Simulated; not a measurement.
# Ce2Pt2Si4, a composed functional: a self-consistent calculation at fixed positions

Program: an electronic-structure code (development build), plane waves with its own PAW datasets. The cell matches entry 1527722 of the Crystallography Open Database, at 0.975 times its volume per atom.

## Input

Lengths are in Å, energies in eV and positions fractional. Keys for the starting density, mixing and convergence are left out.

```yaml
crystal:
  lattice:
    - [4.251567, 0.0, 0.0]
    - [2.125784, -8.287978, 0.0]
    - [0.0, 0.0, -4.201992]
  atoms:
    - { symbol: Ce, position: [0.107, 0.786, 0.75] }
    - { symbol: Ce, position: [0.893, 0.214, 0.25] }
    - { symbol: Pt, position: [0.316, 0.368, 0.75] }
    - { symbol: Pt, position: [0.684, 0.632, 0.25] }
    - { symbol: Si, position: [0.749, 0.502, 0.75] }
    - { symbol: Si, position: [0.251, 0.498, 0.25] }
    - { symbol: Si, position: [0.457, 0.086, 0.75] }
    - { symbol: Si, position: [0.543, 0.914, 0.25] }
kpoints:
  mp_grid: { grid: [5, 2, 4], shift: [0.0, 0.0, 0.0] }
magnetization:
  spin_polarized: false
scf:
  occupations: { method: fermi_dirac }
  lower_state_search: "off"
hamiltonian:
  pseudopotentials: { kind: paw }
  xc: { exchange: b88, correlation: lyp }
basis:
  ecutwfc: 420
```

## Result

- Free energy: -40851.6833 eV per cell, -5106.4604 eV per atom (its zero depends on the PAW datasets)
- Energy extrapolated to zero smearing: -40851.4982 eV per cell
- Valence electrons: 76
- k-points at the start of the run: 18
- Spin: not polarised

Electrons near each atom are the smooth valence density's integral over a sphere (radii in Å: Ce 1.40, Pt 1.40, Si 1.40). The spheres may overlap, only waves up to 11 Å⁻¹ are summed, and the values aren't ionic charges.

| Atom | Electrons |
|---|---|
| Ce 1 | 9.37 |
| Ce 2 | 9.37 |
| Pt 3 | 17.55 |
| Pt 4 | 17.55 |
| Si 5 | 4.03 |
| Si 6 | 4.03 |
| Si 7 | 3.56 |
| Si 8 | 3.56 |

Long-wave Fourier components of the smooth valence density, as its integral over the cell times exp(-iG·r), in electrons:

| h k l | d, Å | Re | Im |
|---|---|---|---|
| 0 1 0 | 8.288 | -18.9 | 0.00 |
| 0 2 0 | 4.144 | -8.90 | 0.00 |
| 1 0 0 | 4.118 | -4.09 | 0.00 |
| 1 1 0 | 4.118 | -4.08 | 0.00 |
| 0 1 1 | 3.748 | 8.66 | 0.00 |
| 0 1 -1 | 3.748 | -8.66 | 0.00 |
| 1 2 0 | 3.369 | 16.0 | 0.00 |
| 1 -1 0 | 3.369 | 16.0 | 0.00 |
| 0 2 1 | 2.950 | -23.2 | 0.00 |
| 0 2 -1 | 2.950 | 23.2 | 0.00 |
| 1 0 1 | 2.941 | 23.4 | 0.00 |
| 1 0 -1 | 2.941 | -23.4 | 0.00 |
| 1 1 1 | 2.941 | -23.4 | 0.00 |
| 1 1 -1 | 2.941 | 23.4 | 0.00 |

This state isn't known to be the ground state.
